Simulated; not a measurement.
# Si2Ti, r2SCAN: a self-consistent calculation at fixed positions

Program: an electronic-structure code (development build), plane waves with its own PAW datasets. The cell is a known structure type with other elements put in, then strained and with its atoms displaced. It was generated, and needn't be a real material.

## Input

Lengths are in Å, energies in eV and positions fractional. Keys for the starting density, mixing and convergence are left out.

```yaml
crystal:
  lattice:
    - [-0.001337, 3.086846, -0.006611]
    - [3.067276, -0.001337, -0.002089]
    - [1.535514, 1.550807, -3.772074]
  atoms:
    - { symbol: Si, position: [0.325461, 0.339147, 0.336528] }
    - { symbol: Si, position: [0.664289, 0.673096, 0.659856] }
    - { symbol: Ti, position: [0.008323, 0.995853, 0.015329] }
kpoints:
  mp_grid: { grid: [6, 6, 5], shift: [0.5, 0.0, 0.0] }
magnetization:
  spin_polarized: false
scf:
  occupations: { method: cold, width: 0.0118 }
  lower_state_search: "off"
hamiltonian:
  pseudopotentials: { kind: paw }
  xc: r2scan
basis:
  ecutwfc: 500
```

## Result

- Free energy: -3782.6404 eV per cell, -1260.8801 eV per atom (its zero depends on the PAW datasets)
- Energy extrapolated to zero smearing: -3782.6404 eV per cell
- Valence electrons: 20
- k-points at the start of the run: 90
- Spin: not polarised

Electrons near each atom are the smooth valence density's integral over a sphere (radii in Å: Si 1.40, Ti 1.40). The spheres may overlap, only waves up to 11 Å⁻¹ are summed, and the values aren't ionic charges.

| Atom | Electrons |
|---|---|
| Si 1 | 4.08 |
| Si 2 | 4.03 |
| Ti 3 | 11.75 |

Long-wave Fourier components of the smooth valence density, as its integral over the cell times exp(-iG·r), in electrons:

| h k l | d, Å | Re | Im |
|---|---|---|---|
| 0 0 1 | 3.768 | 6.69 | -0.87 |
| 1 0 1 | 2.861 | 6.12 | -1.12 |
| 1 0 0 | 2.852 | 6.19 | -0.41 |
| 0 1 1 | 2.842 | 6.17 | -0.48 |
| 0 1 0 | 2.840 | 6.13 | 0.23 |
| 1 -1 0 | 2.177 | 5.67 | -0.38 |
| 1 1 1 | 2.175 | 5.64 | -0.64 |
| 1 0 2 | 1.952 | 4.40 | -1.10 |
| 0 1 2 | 1.945 | 4.43 | -0.75 |
| 1 0 -1 | 1.944 | 4.48 | 0.20 |
| 0 1 -1 | 1.942 | 4.42 | 0.55 |
| 1 1 2 | 1.887 | 4.36 | -0.95 |
| 1 -1 1 | 1.887 | 4.39 | -0.75 |
| 0 0 2 | 1.884 | 4.34 | -0.82 |

This state isn't known to be the ground state.
